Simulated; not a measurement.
# SnTiPt, PBE: a self-consistent calculation at fixed positions

Program: an electronic-structure code (development build), plane waves with its own PAW datasets. The cell is strained, with displaced atoms. It was generated, and needn't be a real material.

## Input

Lengths are in Å, energies in eV and positions fractional. Keys for the starting density, mixing and convergence are left out.

```yaml
crystal:
  lattice:
    - [-0.010453, 3.190296, 3.015346]
    - [3.136165, -0.034567, 3.039461]
    - [3.079607, 3.157852, 0.02199]
  atoms:
    - { symbol: Sn, position: [0.502078, 0.503306, 0.495104] }
    - { symbol: Ti, position: [0.995352, 0.010469, 0.009614] }
    - { symbol: Pt, position: [0.232665, 0.246131, 0.277663] }
kpoints:
  mp_grid: { grid: [5, 5, 5], shift: [0.5, 0.0, 0.0] }
magnetization:
  spin_polarized: false
scf:
  occupations: { method: fermi_dirac }
  lower_state_search: "off"
hamiltonian:
  pseudopotentials: { kind: paw }
  xc: pbe
basis:
  ecutwfc: 420
```

## Result

- Free energy: -21049.2676 eV per cell, -7016.4225 eV per atom (its zero depends on the PAW datasets)
- Energy extrapolated to zero smearing: -21049.2661 eV per cell
- Valence electrons: 44
- k-points at the start of the run: 63
- Spin: not polarised

Electrons near each atom are the smooth valence density's integral over a sphere (radii in Å: Sn 1.40, Ti 1.40, Pt 1.40). The spheres may overlap, only waves up to 11 Å⁻¹ are summed, and the values aren't ionic charges.

| Atom | Electrons |
|---|---|
| Sn 1 | 12.47 |
| Ti 2 | 10.83 |
| Pt 3 | 17.26 |

Long-wave Fourier components of the smooth valence density, as the integral over the cell of the density times exp(-iG·r), in electrons:

| h k l | d, Å | Re | Im |
|---|---|---|---|
| 0 1 0 | 3.629 | -0.85 | -13.0 |
| 1 0 0 | 3.590 | 0.24 | -12.1 |
| 1 1 1 | 3.577 | -0.67 | 11.7 |
| 0 0 1 | 3.542 | -3.30 | -13.0 |
| 1 0 1 | 3.191 | 4.73 | 0.66 |
| 0 1 1 | 3.112 | 4.70 | 0.82 |
| 1 1 0 | 3.016 | 4.63 | -2.00 |
| 1 -1 0 | 2.252 | 19.2 | 1.22 |
| 1 1 2 | 2.205 | 18.5 | -2.26 |
| 0 1 -1 | 2.192 | 18.4 | 1.12 |
| 2 1 1 | 2.191 | 18.5 | 0.04 |
| 1 2 1 | 2.182 | 18.4 | -1.12 |
| 1 0 -1 | 2.150 | 17.7 | 2.20 |
| 1 -1 1 | 1.924 | -0.87 | -5.78 |

This state isn't known to be the ground state.
